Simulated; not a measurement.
# SrY2Bi2, r2SCAN: a self-consistent calculation at fixed positions

Program: an electronic-structure code (development build), plane waves with its own PAW datasets. The cell is a known structure type with other elements put in, at an estimated volume, with no exact symmetry. It was generated, and needn't be a real material.

## Input

Lengths are in Å, energies in eV and positions fractional. Keys for the starting density, mixing and convergence are left out.

```yaml
crystal:
  lattice:
    - [2.47416305, 4.26363516, -0.0151955]
    - [-2.45128679, 4.25042776, -0.03651025]
    - [0.03540553, -0.04958685, 8.09325935]
  atoms:
    - { symbol: Sr, position: [0.015936, 0.955875, 0.02178] }
    - { symbol: "Y", position: [0.387051, 0.235027, 0.610712] }
    - { symbol: "Y", position: [0.707404, 0.627309, 0.367148] }
    - { symbol: Bi, position: [0.258226, 0.361102, 0.205669] }
    - { symbol: Bi, position: [0.651956, 0.633226, 0.684027] }
kpoints:
  mp_grid: { grid: [4, 4, 3], shift: [0.5, 0.5, 0.0] }
magnetization:
  spin_polarized: false
scf:
  occupations: { method: fermi_dirac }
  lower_state_search: "off"
hamiltonian:
  pseudopotentials: { kind: paw }
  xc: r2scan
basis:
  ecutwfc: 500
```

## Result

- Free energy: -36097.5284 eV per cell, -7219.5057 eV per atom (its zero depends on the PAW datasets)
- Energy extrapolated to zero smearing: -36097.4492 eV per cell
- Valence electrons: 62
- k-points at the start of the run: 24
- Spin: not polarised

Electrons near each atom are the smooth valence density's integral over a sphere (radii in Å: Sr 1.40, Y 1.40, Bi 1.40). The spheres may overlap, only waves up to 11 Å⁻¹ are summed, and the values aren't ionic charges.

| Atom | Electrons |
|---|---|
| Sr 1 | 8.04 |
| Y 2 | 9.02 |
| Y 3 | 9.11 |
| Bi 4 | 13.20 |
| Bi 5 | 13.33 |

Long-wave Fourier components of the smooth valence density, as its integral over the cell times exp(-iG·r), in electrons:

| h k l | d, Å | Re | Im |
|---|---|---|---|
| 0 0 1 | 8.093 | -7.12 | -2.85 |
| 1 0 0 | 4.273 | -7.79 | -0.26 |
| 1 1 0 | 4.257 | -12.8 | -3.26 |
| 0 1 0 | 4.253 | -12.3 | -0.47 |
| 0 0 2 | 4.046 | -9.25 | -14.8 |
| 1 1 -1 | 3.787 | 2.00 | 3.42 |
| 0 1 -1 | 3.786 | 15.1 | -4.72 |
| 1 0 1 | 3.781 | 3.27 | -15.1 |
| 1 0 -1 | 3.777 | 22.4 | -0.05 |
| 1 1 1 | 3.748 | 18.6 | 10.6 |
| 0 1 1 | 3.744 | 2.76 | 1.40 |
| 0 1 -2 | 2.952 | 19.7 | -0.22 |
| 1 1 -2 | 2.951 | 4.53 | -1.68 |
| 1 0 2 | 2.940 | -0.71 | 5.67 |

This state isn't known to be the ground state.
